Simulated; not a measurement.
# HoBiMn2Rh4Sn2, a composed functional: a self-consistent calculation at fixed positions

Program: an electronic-structure code (development build), plane waves with its own PAW datasets. The cell is a stack of two films. It was generated, and needn't be a real material.

## Input

Lengths are in Å, energies in eV and positions fractional. Keys for the starting density, mixing and convergence are left out.

```yaml
crystal:
  lattice:
    - [4.641963, 0.023161, -0.040567]
    - [2.34104, 3.899669, -0.015712]
    - [-0.105667, 0.013749, 11.900322]
  atoms:
    - { symbol: Ho, position: [0.227197, 0.975236, 0.227517] }
    - { symbol: Bi, position: [0.54804, 0.327059, 0.079294] }
    - { symbol: Mn, position: [0.437751, 0.541474, 0.542668] }
    - { symbol: Mn, position: [0.7735, 0.884312, 0.851947] }
    - { symbol: Rh, position: [0.796267, 0.863268, 0.621236] }
    - { symbol: Rh, position: [0.102783, 0.202328, 0.938142] }
    - { symbol: Rh, position: [0.109822, 0.219789, 0.462073] }
    - { symbol: Rh, position: [0.429469, 0.55685, 0.776342] }
    - { symbol: Sn, position: [0.761556, 0.862689, 0.391823] }
    - { symbol: Sn, position: [0.119399, 0.191303, 0.698179] }
kpoints:
  mp_grid: { grid: [5, 5, 2], shift: [0.5, 0.5, 0.5] }
magnetization:
  spin_polarized: false
scf:
  occupations: { method: fermi_dirac }
  lower_state_search: "off"
hamiltonian:
  pseudopotentials: { kind: paw }
  xc: { exchange: { rpw86: 0.55, rpbe: 0.45 }, correlation: pbe }
basis:
  ecutwfc: 420
```

## Result

- Free energy: -69468.0720 eV per cell, -6946.8072 eV per atom (its zero depends on the PAW datasets)
- Energy extrapolated to zero smearing: -69467.3476 eV per cell
- Valence electrons: 162
- k-points at the start of the run: 25
- Spin: not polarised

Electrons near each atom are the smooth valence density's integral over a sphere (radii in Å: Ho 1.40, Bi 1.40, Mn 1.40, Rh 1.40, Sn 1.40). The spheres may overlap, only waves up to 11 Å⁻¹ are summed, and the values aren't ionic charges.

| Atom | Electrons |
|---|---|
| Ho 1 | 18.96 |
| Bi 2 | 12.88 |
| Mn 3 | 14.18 |
| Mn 4 | 14.12 |
| Rh 5 | 16.19 |
| Rh 6 | 15.97 |
| Rh 7 | 16.21 |
| Rh 8 | 16.09 |
| Sn 9 | 12.37 |
| Sn 10 | 12.33 |

Long-wave Fourier components of the smooth valence density, as its integral over the cell times exp(-iG·r), in electrons:

| h k l | d, Å | Re | Im |
|---|---|---|---|
| 0 0 1 | 11.899 | -14.6 | 22.9 |
| 0 0 2 | 5.949 | 0.62 | 2.25 |
| 1 1 0 | 4.003 | 1.68 | -10.2 |
| 1 0 0 | 3.968 | 3.63 | -11.5 |
| 0 0 3 | 3.966 | -14.8 | 4.33 |
| 0 1 0 | 3.888 | 20.9 | -7.71 |
| 1 1 -1 | 3.810 | 20.5 | -0.36 |
| 1 0 -1 | 3.782 | 7.77 | -2.43 |
| 1 1 1 | 3.778 | -6.30 | -3.22 |
| 1 0 1 | 3.745 | -15.3 | -2.78 |
| 0 1 1 | 3.698 | -3.33 | -28.0 |
| 0 1 -1 | 3.693 | 6.47 | 1.33 |
| 1 1 -2 | 3.343 | -11.4 | 23.1 |
| 1 0 -2 | 3.326 | 9.54 | -5.07 |

This state isn't known to be the ground state.
